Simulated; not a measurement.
# Pr, a composed functional: a self-consistent calculation at fixed positions

Program: an electronic-structure code (development build), plane waves with its own PAW datasets. The cell is a known structure type with other elements put in, then strained and with its atoms displaced. It was generated, and needn't be a real material.

## Input

Lengths are in Å, energies in eV and positions fractional. Keys for the starting density, mixing and convergence are left out.

```yaml
crystal:
  lattice:
    - [-0.067736, 2.595519, 2.677053]
    - [2.74319, -0.064154, 2.673471]
    - [2.626671, 2.475417, 0.052365]
  atoms:
    - { symbol: Pr, position: [0.121777, 0.833467, 0.969705] }
kpoints:
  mp_grid: { grid: [6, 6, 6], shift: [0.5, 0.0, 0.0] }
magnetization:
  spin_polarized: false
scf:
  occupations: { method: fermi_dirac }
  lower_state_search: "off"
hamiltonian:
  pseudopotentials: { kind: paw }
  xc: { exchange: { b88: 0.68, pbe: 0.32 }, correlation: pbesol }
basis:
  ecutwfc: 420
```

## Result

- Free energy: -6962.7342 eV per cell, -6962.7342 eV per atom (its zero depends on the PAW datasets)
- Energy extrapolated to zero smearing: -6962.5324 eV per cell
- Valence electrons: 13
- k-points at the start of the run: 108
- Spin: not polarised

Electrons near each atom are the smooth valence density's integral over a sphere (radii in Å: Pr 1.40). The spheres may overlap, only waves up to 11 Å⁻¹ are summed, and the values aren't ionic charges.

| Atom | Electrons |
|---|---|
| Pr 1 | 10.43 |

Long-wave Fourier components of the smooth valence density, as its integral over the cell times exp(-iG·r), in electrons:

| h k l | d, Å | Re | Im |
|---|---|---|---|
| 1 0 0 | 3.126 | 4.25 | -4.08 |
| 0 1 0 | 3.117 | 2.93 | 5.07 |
| 1 1 1 | 3.019 | 4.99 | 2.54 |
| 0 0 1 | 2.940 | 5.29 | 1.02 |
| 0 1 1 | 2.713 | 1.57 | 4.52 |
| 1 1 0 | 2.648 | 4.43 | 1.28 |
| 1 0 1 | 2.562 | 3.65 | -2.37 |
| 1 -1 0 | 1.932 | -0.54 | -2.19 |
| 1 2 1 | 1.914 | 0.12 | 2.18 |
| 1 0 -1 | 1.877 | 1.17 | -1.66 |
| 2 1 1 | 1.863 | 1.88 | -0.57 |
| 0 1 -1 | 1.821 | 1.18 | 1.36 |
| 1 1 2 | 1.801 | 1.36 | 1.06 |
| 0 2 1 | 1.662 | -0.75 | 0.87 |

This state isn't known to be the ground state.
